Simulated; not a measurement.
# TmF2, r2SCAN +U with spin-orbit coupling: a self-consistent calculation at fixed positions

Program: an electronic-structure code (development build), plane waves with its own PAW datasets. The cell is a known structure type with other elements put in, at an estimated volume, with no exact symmetry. It was generated, and needn't be a real material.

## Input

Lengths are in Å, energies in eV and positions fractional. Keys for the starting density, mixing and convergence are left out.

```yaml
crystal:
  lattice:
    - [0.0, 2.82750525, 2.82750525]
    - [2.82750525, 0.0, 2.82750525]
    - [2.82750525, 2.82750525, 0.0]
  atoms:
    - { symbol: Tm, position: [0.983935641, 0.997736408, 0.01795007] }
    - { symbol: F, position: [0.275883699, 0.252258894, 0.232440215] }
    - { symbol: F, position: [0.752586069, 0.736243046, 0.755060883] }
kpoints:
  mp_grid: { grid: [6, 6, 6], shift: [0.0, 0.0, 0.0] }
magnetization:
  noncollinear: true
  spin_orbit: true
scf:
  occupations: { method: fermi_dirac, width: 0.0208 }
hamiltonian:
  pseudopotentials: { kind: paw_fr }
  xc: r2scan
  hubbard:
    projectors: all-electron-ortho-atomic
    sites: [{ species: Tm, l: f, u_eff: 4.72 }]
basis:
  ecutwfc: 500
```

## Result

- Free energy: -14523.5233 eV per cell, -4841.1744 eV per atom (its zero depends on the PAW datasets)
- Energy extrapolated to zero smearing: -14523.5096 eV per cell
- Valence electrons: 37
- k-points at the start of the run: 112
- Spin: spinor wavefunctions, with every site's spin moment under 0.01 μB

Electrons near each atom are the smooth valence density's integral over a sphere (radii in Å: Tm 1.40, F 0.96). The spheres may overlap, only waves up to 11 Å⁻¹ are summed, and the values aren't ionic charges.

| Atom | Electrons |
|---|---|
| Tm 1 | 20.77 |
| F 2 | 6.75 |
| F 3 | 6.75 |

Eigenvalues of the Hubbard occupation matrices (spin and orbital together):

- Tm 1 4f: 0.43 0.43 1.00 1.00 1.00 1.00 1.00 1.00 1.00 1.00 1.00 1.00 1.00 1.00

Long-wave Fourier components of the smooth valence density, as its integral over the cell times exp(-iG·r), in electrons:

| h k l | d, Å | Re | Im |
|---|---|---|---|
| 0 0 1 | 3.265 | 17.4 | -1.83 |
| 0 1 0 | 3.265 | 16.1 | 0.22 |
| 1 0 0 | 3.265 | 15.7 | 1.74 |
| 1 1 1 | 3.265 | 17.3 | 0.03 |
| 0 1 1 | 2.828 | 4.62 | -2.33 |
| 1 0 1 | 2.828 | 4.68 | 0.35 |
| 1 1 0 | 2.828 | 4.66 | 2.34 |
| 0 1 -1 | 1.999 | 19.7 | 1.47 |
| 1 0 -1 | 1.999 | 19.4 | 1.47 |
| 1 1 2 | 1.999 | 19.7 | -1.10 |
| 1 2 1 | 1.999 | 19.8 | 0.37 |
| 1 -1 0 | 1.999 | 19.7 | 0.01 |
| 2 1 1 | 1.999 | 19.7 | 0.39 |
| 0 1 2 | 1.705 | 9.06 | -2.13 |

A later search on this cell and these settings reached a state 559 meV per atom lower, so the state above isn't the ground state. An open f shell has many self-consistent states, and a run often ends in a higher one.
